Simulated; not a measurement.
# Pb4Y2, PBEsol: a self-consistent calculation at fixed positions

Program: an electronic-structure code (development build), plane waves with its own PAW datasets. The cell is strained, with displaced atoms. It was generated, and needn't be a real material.

## Input

Lengths are in Å, energies in eV and positions fractional. Keys for the starting density, mixing and convergence are left out.

```yaml
crystal:
  lattice:
    - [4.558687, -2.3e-05, 0.012136]
    - [2.279385, -8.232943, 0.000207]
    - [-0.011869, -0.003169, -4.422489]
  atoms:
    - { symbol: Pb, position: [0.427048, 0.139476, 0.76567] }
    - { symbol: Pb, position: [0.583424, 0.858048, 0.255197] }
    - { symbol: "Y", position: [0.100347, 0.796511, 0.748395] }
    - { symbol: "Y", position: [0.888271, 0.205939, 0.243079] }
    - { symbol: Pb, position: [0.750417, 0.505758, 0.73646] }
    - { symbol: Pb, position: [0.246833, 0.501889, 0.262888] }
kpoints:
  mp_grid: { grid: [4, 3, 4], shift: [0.0, 0.5, 0.0] }
magnetization:
  spin_polarized: false
scf:
  occupations: { method: fermi_dirac }
  lower_state_search: "off"
hamiltonian:
  pseudopotentials: { kind: paw }
  xc: pbesol
basis:
  ecutwfc: 420
```

## Result

- Free energy: -54612.5859 eV per cell, -9102.0977 eV per atom (its zero depends on the PAW datasets)
- Energy extrapolated to zero smearing: -54612.5318 eV per cell
- Valence electrons: 78
- k-points at the start of the run: 26
- Spin: not polarised

Electrons near each atom are the smooth valence density's integral over a sphere (radii in Å: Pb 1.40, Y 1.40). The spheres may overlap, only waves up to 11 Å⁻¹ are summed, and the values aren't ionic charges.

| Atom | Electrons |
|---|---|
| Pb 1 | 12.13 |
| Pb 2 | 12.13 |
| Y 3 | 8.86 |
| Y 4 | 8.85 |
| Pb 5 | 12.12 |
| Pb 6 | 12.12 |

Long-wave Fourier components of the smooth valence density, as its integral over the cell times exp(-iG·r), in electrons:

| h k l | d, Å | Re | Im |
|---|---|---|---|
| 0 1 0 | 8.233 | -3.82 | 0.69 |
| 0 0 1 | 4.422 | -0.77 | -0.03 |
| 1 1 0 | 4.393 | -7.27 | 0.83 |
| 1 0 0 | 4.393 | -6.11 | 1.00 |
| 0 2 0 | 4.117 | 3.74 | -0.81 |
| 0 1 1 | 3.898 | 3.44 | -1.15 |
| 0 1 -1 | 3.894 | 0.59 | -1.54 |
| 1 2 0 | 3.507 | -8.45 | -0.02 |
| 1 -1 0 | 3.507 | -7.91 | -0.07 |
| 1 0 -1 | 3.126 | 1.19 | -0.22 |
| 1 1 -1 | 3.124 | -3.59 | 0.50 |
| 1 1 1 | 3.109 | 3.03 | 0.03 |
| 1 0 1 | 3.108 | -1.89 | -0.40 |
| 0 2 1 | 3.015 | 8.05 | -0.77 |

This state isn't known to be the ground state.
